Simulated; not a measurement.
# F6KRb2Bi, a composed functional: a self-consistent calculation at fixed positions

Program: an electronic-structure code (development build), plane waves with its own PAW datasets. The cell is disordered. It was generated, and needn't be a real material.

## Input

Lengths are in Å, energies in eV and positions fractional. Keys for the starting density, mixing and convergence are left out.

```yaml
crystal:
  lattice:
    - [5.477638, 0.847912, -0.410039]
    - [-0.680629, 6.540907, 0.583355]
    - [0.441626, 0.789465, 6.077664]
  atoms:
    - { symbol: F, position: [0.799072, 0.460638, 0.115854] }
    - { symbol: F, position: [0.187716, 0.158861, 0.853773] }
    - { symbol: F, position: [0.066124, 0.075666, 0.605157] }
    - { symbol: F, position: [0.240425, 0.790449, 0.090497] }
    - { symbol: F, position: [0.228399, 0.852288, 0.785043] }
    - { symbol: F, position: [0.808393, 0.301051, 0.918943] }
    - { symbol: K, position: [0.48101, 0.215563, 0.387369] }
    - { symbol: Rb, position: [0.982906, 0.600371, 0.479998] }
    - { symbol: Rb, position: [0.710363, 0.886815, 0.922293] }
    - { symbol: Bi, position: [0.415475, 0.456161, 0.866135] }
kpoints:
  mp_grid: { grid: [3, 3, 3], shift: [0.5, 0.5, 0.0] }
magnetization:
  spin_polarized: false
scf:
  occupations: { method: gaussian, width: 0.0558 }
  lower_state_search: "off"
hamiltonian:
  pseudopotentials: { kind: paw }
  xc:
    exchange: { pbe: { weight: 1.0, kappa: 1.199, mu: 0.2599 } }
    correlation: { pbe: { weight: 1.0, beta: 0.0459 } }
basis:
  ecutwfc: 420
```

## Result

- Free energy: -25544.0532 eV per cell, -2554.4053 eV per atom (its zero depends on the PAW datasets)
- Energy extrapolated to zero smearing: -25544.0398 eV per cell
- Valence electrons: 84
- k-points at the start of the run: 14
- Spin: not polarised

Electrons near each atom are the smooth valence density's integral over a sphere (radii in Å: F 0.96, K 1.40, Rb 1.40, Bi 1.40). The spheres may overlap, only waves up to 11 Å⁻¹ are summed, and the values aren't ionic charges.

| Atom | Electrons |
|---|---|
| F 1 | 6.68 |
| F 2 | 6.59 |
| F 3 | 6.61 |
| F 4 | 6.61 |
| F 5 | 6.59 |
| F 6 | 6.65 |
| K 7 | 7.82 |
| Rb 8 | 7.46 |
| Rb 9 | 7.48 |
| Bi 10 | 12.58 |

Long-wave Fourier components of the smooth valence density, as its integral over the cell times exp(-iG·r), in electrons:

| h k l | d, Å | Re | Im |
|---|---|---|---|
| 0 1 0 | 6.453 | -4.15 | -6.70 |
| 0 0 1 | 6.011 | 18.6 | 17.8 |
| 1 0 0 | 5.553 | 2.07 | -9.09 |
| 0 1 1 | 4.937 | -2.70 | 8.39 |
| 1 1 0 | 4.295 | 12.0 | -4.86 |
| 1 -1 0 | 4.128 | 0.07 | -14.5 |
| 1 0 1 | 4.097 | 3.39 | 4.76 |
| 1 0 -1 | 4.061 | -17.7 | 0.97 |
| 0 1 -1 | 4.005 | -8.53 | -4.64 |
| 1 1 1 | 3.761 | 15.5 | 0.45 |
| 1 -1 -1 | 3.622 | 5.86 | -8.53 |
| 1 1 -1 | 3.278 | 6.17 | -16.1 |
| 0 2 0 | 3.227 | -0.85 | 6.71 |
| 1 -1 1 | 3.219 | -10.2 | 19.4 |

This state isn't known to be the ground state.
